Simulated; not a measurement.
# Mn4Ce2Li2, r2SCAN: a self-consistent calculation at fixed positions

Program: an electronic-structure code (development build), plane waves with its own PAW datasets. The cell is a known structure type with other elements put in, at an estimated volume. It was generated, and needn't be a real material.

## Input

Lengths are in Å, energies in eV and positions fractional. Keys for the starting density, mixing and convergence are left out.

```yaml
crystal:
  lattice:
    - [4.04868284, 0.0, 0.0]
    - [2.02434092, -8.22852525, 0.0]
    - [0.0, 0.0, -4.1206384]
  atoms:
    - { symbol: Mn, position: [0.459, 0.082, 0.75], spin: 4.5 }
    - { symbol: Mn, position: [0.541, 0.918, 0.25], spin: -4.5 }
    - { symbol: Ce, position: [0.099, 0.802, 0.75], spin: 1.0 }
    - { symbol: Ce, position: [0.901, 0.198, 0.25], spin: -1.0 }
    - { symbol: Mn, position: [0.754, 0.492, 0.75], spin: 4.5 }
    - { symbol: Mn, position: [0.246, 0.508, 0.25], spin: -4.5 }
    - { symbol: Li, position: [0.316, 0.368, 0.75], spin: 0.0 }
    - { symbol: Li, position: [0.684, 0.632, 0.25], spin: 0.0 }
kpoints:
  mp_grid: { grid: [5, 3, 5], shift: [0.0, 0.0, 0.0] }
magnetization:
  spin_polarized: true
scf:
  occupations: { method: fermi_dirac }
hamiltonian:
  pseudopotentials: { kind: paw }
  xc: r2scan
basis:
  ecutwfc: 500
```

## Result

- Free energy: -29202.3834 eV per cell, -3650.2979 eV per atom (its zero depends on the PAW datasets)
- Energy extrapolated to zero smearing: -29202.2420 eV per cell
- Valence electrons: 90
- k-points at the start of the run: 24
- Spin: collinear
- Total spin moment of the cell: about -10.2 μB

Electrons near each atom are the smooth valence density's integral over a sphere (radii in Å: Mn 1.40, Ce 1.40, Li 1.40). The spheres may overlap, only waves up to 11 Å⁻¹ are summed, and the values aren't ionic charges. The spin moments are the program's own, from other spheres that don't overlap.

| Atom | Electrons | Spin moment, μB |
|---|---|---|
| Mn 1 | 14.44 | -3.30 |
| Mn 2 | 14.44 | -3.30 |
| Ce 3 | 9.41 | 1.18 |
| Ce 4 | 9.41 | 1.18 |
| Mn 5 | 14.26 | -3.40 |
| Mn 6 | 14.26 | -3.40 |
| Li 7 | 3.59 | 0.04 |
| Li 8 | 3.59 | 0.04 |

Long-wave Fourier components of the smooth valence density, as its integral over the cell times exp(-iG·r), in electrons:

| h k l | d, Å | Re | Im |
|---|---|---|---|
| 0 1 0 | 8.229 | -0.70 | 0.00 |
| 0 2 0 | 4.114 | 25.3 | 0.00 |
| 1 0 0 | 3.932 | -13.5 | 0.00 |
| 1 1 0 | 3.932 | -13.5 | 0.00 |
| 0 1 1 | 3.684 | 4.08 | 0.00 |
| 0 1 -1 | 3.684 | -4.08 | 0.00 |
| 1 2 0 | 3.257 | -16.5 | 0.00 |
| 1 -1 0 | 3.257 | -16.5 | 0.00 |
| 0 2 1 | 2.912 | 6.45 | 0.00 |
| 0 2 -1 | 2.912 | -6.45 | 0.00 |
| 1 0 1 | 2.845 | -6.70 | 0.00 |
| 1 0 -1 | 2.845 | 6.70 | 0.00 |
| 1 1 1 | 2.845 | 6.70 | 0.00 |
| 1 1 -1 | 2.845 | -6.70 | 0.00 |

This state isn't known to be the ground state. An open f shell has many self-consistent states, and a run often ends in a higher one.
